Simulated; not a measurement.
# Ca2Zn2Co2, LDA +U with spin-orbit coupling: a self-consistent calculation at fixed positions

Program: an electronic-structure code (development build), plane waves with its own PAW datasets. The cell is a known structure type with other elements put in, at an estimated volume. It was generated, and needn't be a real material.

## Input

Lengths are in Å, energies in eV and positions fractional. Keys for the starting density, mixing and convergence are left out.

```yaml
crystal:
  lattice:
    - [4.299672, 0.0, 0.0]
    - [-2.149836, 3.723627, 0.0]
    - [0.0, 0.0, 7.045735]
  atoms:
    - { symbol: Ca, position: [0.0, 0.0, 0.247] }
    - { symbol: Ca, position: [0.0, 0.0, 0.747] }
    - { symbol: Zn, position: [0.3333, 0.6667, 0.0518] }
    - { symbol: Zn, position: [0.6666, 0.3333, 0.5518] }
    - { symbol: Co, position: [0.3333, 0.6667, 0.467], spin: 3, spin_axis: [0.68988, 0.71891, 0.08505] }
    - { symbol: Co, position: [0.6666, 0.3333, 0.967], spin: 3, spin_axis: [0.68988, 0.71891, 0.08505] }
kpoints:
  mp_grid: { grid: [5, 5, 3], shift: [0.0, 0.0, 0.0] }
magnetization:
  noncollinear: true
  spin_orbit: true
scf:
  occupations: { method: methfessel_paxton, width: 0.0363 }
hamiltonian:
  pseudopotentials: { kind: paw_fr }
  xc: lda
  hubbard:
    projectors: all-electron-ortho-atomic
    sites: [{ species: Co, l: d, u_eff: 5.65 }]
basis:
  ecutwfc: 420
```

## Result

- Free energy: -20158.3585 eV per cell, -3359.7264 eV per atom (its zero depends on the PAW datasets)
- Energy extrapolated to zero smearing: -20158.3584 eV per cell
- Valence electrons: 78
- k-points at the start of the run: 75
- Spin: spinor wavefunctions
- Total spin moment of the cell: about (0.0, 0.0, 0.0) μB

Electrons near each atom are the smooth valence density's integral over a sphere (radii in Å: Ca 1.40, Zn 1.40, Co 1.39). The spheres may overlap, only waves up to 11 Å⁻¹ are summed, and the values aren't ionic charges. The spin moments are the program's own, under a smooth weight round each atom that overlaps its neighbours', so an atom can show some of a neighbour's spin and they needn't add up to the total.

| Atom | Electrons | Spin moment (x, y, z), μB |
|---|---|---|
| Ca 1 | 8.57 | 0.00, 0.00, 0.00 |
| Ca 2 | 8.57 | 0.00, 0.00, -0.01 |
| Zn 3 | 11.41 | 0.00, 0.00, 0.01 |
| Zn 4 | 11.41 | 0.00, 0.00, -0.01 |
| Co 5 | 16.40 | 0.09, 0.12, -1.78 |
| Co 6 | 16.40 | -0.09, -0.08, 1.78 |

Eigenvalues of the Hubbard occupation matrices (spin and orbital together):

- Co 5 3d: 0.03 0.04 0.95 0.96 0.96 0.97 0.98 0.98 0.98 0.98
- Co 6 3d: 0.04 0.04 0.95 0.96 0.96 0.97 0.98 0.98 0.98 0.98

Long-wave Fourier components of the smooth valence density, as its integral over the cell times exp(-iG·r), in electrons:

| h k l | d, Å | Re | Im |
|---|---|---|---|
| 0 1 0 | 3.724 | -10.0 | 0.00 |
| 1 0 0 | 3.724 | -10.0 | 0.00 |
| 1 -1 0 | 3.724 | -10.0 | 0.00 |
| 0 0 2 | 3.523 | 26.7 | -0.68 |
| 0 1 1 | 3.292 | 9.61 | -7.77 |
| 0 1 -1 | 3.292 | -9.61 | -7.77 |
| 1 0 1 | 3.292 | -9.60 | 7.76 |
| 1 0 -1 | 3.292 | 9.61 | 7.76 |
| 1 -1 1 | 3.292 | 9.61 | -7.75 |
| 1 -1 -1 | 3.292 | -9.61 | -7.76 |
| 0 1 2 | 2.559 | -26.2 | -0.38 |
| 0 1 -2 | 2.559 | -26.2 | 0.38 |
| 1 0 2 | 2.559 | -26.3 | -0.37 |
| 1 0 -2 | 2.559 | -26.3 | 0.37 |

This state isn't known to be the ground state.
